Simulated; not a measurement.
# As4, r2SCAN: a self-consistent calculation at fixed positions

Program: an electronic-structure code (development build), plane waves with its own PAW datasets. The cell is a known structure type with other elements put in, at an estimated volume. It was generated, and needn't be a real material.

## Input

Lengths are in Å, energies in eV and positions fractional. Keys for the starting density, mixing and convergence are left out.

```yaml
crystal:
  lattice:
    - [-3.516531, 0.0, 0.0]
    - [0.0, -4.653295, 0.0]
    - [1.758266, 0.0, 5.57758]
  atoms:
    - { symbol: As, position: [0.098, 0.91, 0.196] }
    - { symbol: As, position: [0.598, 0.59, 0.196] }
    - { symbol: As, position: [0.902, 0.09, 0.804] }
    - { symbol: As, position: [0.402, 0.41, 0.804] }
kpoints:
  mp_grid: { grid: [5, 4, 3], shift: [0.0, 0.5, 0.5] }
magnetization:
  spin_polarized: false
scf:
  occupations: { method: fermi_dirac }
  lower_state_search: "off"
hamiltonian:
  pseudopotentials: { kind: paw }
  xc: r2scan
basis:
  ecutwfc: 500
```

## Result

- Free energy: -19457.5468 eV per cell, -4864.3867 eV per atom (its zero depends on the PAW datasets)
- Energy extrapolated to zero smearing: -19457.5464 eV per cell
- Valence electrons: 60
- k-points at the start of the run: 16
- Spin: not polarised

Electrons near each atom are the smooth valence density's integral over a sphere (radii in Å: As 1.40). The spheres may overlap, only waves up to 11 Å⁻¹ are summed, and the values aren't ionic charges.

| Atom | Electrons |
|---|---|
| As 1 | 14.37 |
| As 2 | 14.37 |
| As 3 | 14.37 |
| As 4 | 14.37 |

Long-wave Fourier components of the smooth valence density, as its integral over the cell times exp(-iG·r), in electrons:

| h k l | d, Å | Re | Im |
|---|---|---|---|
| 0 0 1 | 5.578 | 17.3 | 0.00 |
| 0 1 1 | 3.573 | 22.3 | 0.00 |
| 0 1 -1 | 3.573 | -22.3 | 0.00 |
| 0 0 2 | 2.789 | -29.7 | 0.00 |
| 1 1 0 | 2.721 | 26.0 | 0.00 |
| 1 1 -1 | 2.721 | 26.0 | 0.00 |
| 1 -1 0 | 2.721 | 26.0 | 0.00 |
| 1 -1 -1 | 2.721 | 26.0 | 0.00 |
| 0 1 2 | 2.392 | 11.6 | 0.00 |
| 0 1 -2 | 2.392 | -11.6 | 0.00 |
| 0 2 0 | 2.327 | 14.1 | 0.00 |
| 1 1 1 | 2.240 | -7.48 | 0.00 |
| 1 1 -2 | 2.240 | -7.49 | 0.00 |
| 1 -1 1 | 2.240 | -7.48 | 0.00 |

This state isn't known to be the ground state.
